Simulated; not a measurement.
# Cr4Sn7, PBE with spin-orbit coupling: a self-consistent calculation at fixed positions

Program: an electronic-structure code (development build), plane waves with its own PAW datasets. The cell is a crystal's, with a point defect. It was generated, and needn't be a real material.

## Input

Lengths are in Å, energies in eV and positions fractional. Keys for the starting density, mixing and convergence are left out.

```yaml
crystal:
  lattice:
    - [0.119875, 5.64011, 0.03732]
    - [0.200531, -2.756686, 9.164518]
    - [4.94136, 2.924506, 0.152321]
  atoms:
    - { symbol: Cr, position: [0.870394, 0.747694, 0.008618] }
    - { symbol: Cr, position: [0.135039, 0.24724, 0.986084] }
    - { symbol: Cr, position: [0.366349, 0.75264, 0.51198] }
    - { symbol: Cr, position: [0.124953, 0.242647, 0.496736] }
    - { symbol: Sn, position: [0.585845, 0.163948, 0.983036] }
    - { symbol: Sn, position: [0.414589, 0.83605, 0.995414] }
    - { symbol: Sn, position: [0.817645, 0.662153, 0.50987] }
    - { symbol: Sn, position: [0.851174, 0.00904, 0.318641] }
    - { symbol: Sn, position: [0.183284, 0.000529, 0.660786] }
    - { symbol: Sn, position: [0.415457, 0.488692, 0.154117] }
    - { symbol: Sn, position: [0.069063, 0.492166, 0.833473] }
kpoints:
  mp_grid: { grid: [4, 2, 4], shift: [0.0, 0.5, 0.5] }
magnetization:
  noncollinear: true
  spin_orbit: true
scf:
  occupations: { method: fermi_dirac }
hamiltonian:
  pseudopotentials: { kind: paw_fr }
  xc: pbe
basis:
  ecutwfc: 420
```

## Result

- Free energy: -55691.1286 eV per cell, -5062.8299 eV per atom (its zero depends on the PAW datasets)
- Energy extrapolated to zero smearing: -55690.8773 eV per cell
- Valence electrons: 154
- k-points at the start of the run: 16
- Spin: spinor wavefunctions, with every site's spin moment under 0.01 μB

Electrons near each atom are the smooth valence density's integral over a sphere (radii in Å: Cr 1.40, Sn 1.40). The spheres may overlap, only waves up to 11 Å⁻¹ are summed, and the values aren't ionic charges.

| Atom | Electrons |
|---|---|
| Cr 1 | 13.22 |
| Cr 2 | 13.16 |
| Cr 3 | 13.22 |
| Cr 4 | 13.17 |
| Sn 5 | 12.23 |
| Sn 6 | 12.22 |
| Sn 7 | 12.15 |
| Sn 8 | 12.27 |
| Sn 9 | 12.28 |
| Sn 10 | 12.24 |
| Sn 11 | 12.25 |

Long-wave Fourier components of the smooth valence density, as its integral over the cell times exp(-iG·r), in electrons:

| h k l | d, Å | Re | Im |
|---|---|---|---|
| 0 1 0 | 9.172 | 7.51 | 8.72 |
| 0 0 1 | 4.872 | 12.3 | 3.00 |
| 1 0 1 | 4.845 | 3.21 | 15.8 |
| 1 -1 1 | 4.751 | 3.83 | -19.8 |
| 1 -1 0 | 4.656 | 14.4 | 15.0 |
| 1 0 0 | 4.617 | 13.3 | -18.4 |
| 0 2 0 | 4.586 | -18.6 | -9.74 |
| 0 1 1 | 4.405 | -5.59 | -9.86 |
| 0 1 -1 | 4.208 | -5.40 | -8.35 |
| 1 1 1 | 3.932 | 4.95 | 6.26 |
| 1 -2 0 | 3.804 | -16.7 | 7.77 |
| 1 -2 1 | 3.786 | 4.72 | -5.26 |
| 1 1 0 | 3.741 | -15.6 | -8.66 |
| 0 2 1 | 3.436 | -2.86 | 7.81 |

A later search on this cell and these settings reached a state 154 meV per atom lower, so the state above isn't the ground state.
